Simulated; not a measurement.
# LaO6Sr2Ru, r2SCAN: a self-consistent calculation at fixed positions

Program: an electronic-structure code (development build), plane waves with its own PAW datasets. The cell is a known structure type with other elements put in, at an estimated volume. It was generated, and needn't be a real material.

## Input

Lengths are in Å, energies in eV and positions fractional. Keys for the starting density, mixing and convergence are left out.

```yaml
crystal:
  lattice:
    - [2.891189, 2.940515, 4.129095]
    - [2.894256, -2.920355, 4.129095]
    - [5.83301, 0.0, 0.0]
  atoms:
    - { symbol: La, position: [0.5, 0.5, 0.0] }
    - { symbol: O, position: [0.207, 0.749, 0.296] }
    - { symbol: O, position: [0.793, 0.251, 0.704] }
    - { symbol: O, position: [0.803, 0.247, 0.236] }
    - { symbol: O, position: [0.197, 0.753, 0.764] }
    - { symbol: Sr, position: [0.752, 0.74, 0.258] }
    - { symbol: Sr, position: [0.248, 0.26, 0.742] }
    - { symbol: Ru, position: [0.0, 0.0, 0.5] }
    - { symbol: O, position: [0.262, 0.188, 0.278] }
    - { symbol: O, position: [0.738, 0.812, 0.722] }
kpoints:
  mp_grid: { grid: [4, 4, 4], shift: [0.5, 0.5, 0.0] }
magnetization:
  spin_polarized: false
scf:
  occupations: { method: methfessel_paxton, width: 0.0509 }
  lower_state_search: "off"
hamiltonian:
  pseudopotentials: { kind: paw }
  xc: r2scan
basis:
  ecutwfc: 500
```

## Result

- Free energy: -22685.8348 eV per cell, -2268.5835 eV per atom (its zero depends on the PAW datasets)
- Energy extrapolated to zero smearing: -22685.8344 eV per cell
- Valence electrons: 83
- k-points at the start of the run: 32
- Spin: not polarised

Electrons near each atom are the smooth valence density's integral over a sphere (radii in Å: La 1.40, O 0.95, Sr 1.40, Ru 1.40). The spheres may overlap, only waves up to 11 Å⁻¹ are summed, and the values aren't ionic charges.

| Atom | Electrons |
|---|---|
| La 1 | 8.65 |
| O 2 | 5.77 |
| O 3 | 5.77 |
| O 4 | 5.76 |
| O 5 | 5.76 |
| Sr 6 | 7.97 |
| Sr 7 | 7.97 |
| Ru 8 | 16.50 |
| O 9 | 5.77 |
| O 10 | 5.77 |

Long-wave Fourier components of the smooth valence density, as its integral over the cell times exp(-iG·r), in electrons:

| h k l | d, Å | Re | Im |
|---|---|---|---|
| 1 0 0 | 4.785 | 11.3 | 0.00 |
| 0 0 1 | 4.777 | -10.2 | 0.00 |
| 0 1 0 | 4.774 | 8.87 | 0.00 |
| 1 1 1 | 4.751 | -9.53 | 0.00 |
| 0 1 1 | 4.135 | -16.2 | 0.00 |
| 1 0 1 | 4.133 | -16.0 | 0.00 |
| 1 1 0 | 4.129 | 15.7 | 0.00 |
| 1 0 -1 | 2.930 | -13.7 | 0.00 |
| 1 -1 0 | 2.930 | 13.0 | 0.00 |
| 0 1 -1 | 2.925 | -14.1 | 0.00 |
| 2 1 1 | 2.918 | -14.1 | 0.00 |
| 1 1 2 | 2.917 | 13.5 | 0.00 |
| 1 2 1 | 2.913 | -14.0 | 0.00 |
| 1 -1 -1 | 2.500 | -1.71 | 0.00 |

This state isn't known to be the ground state.
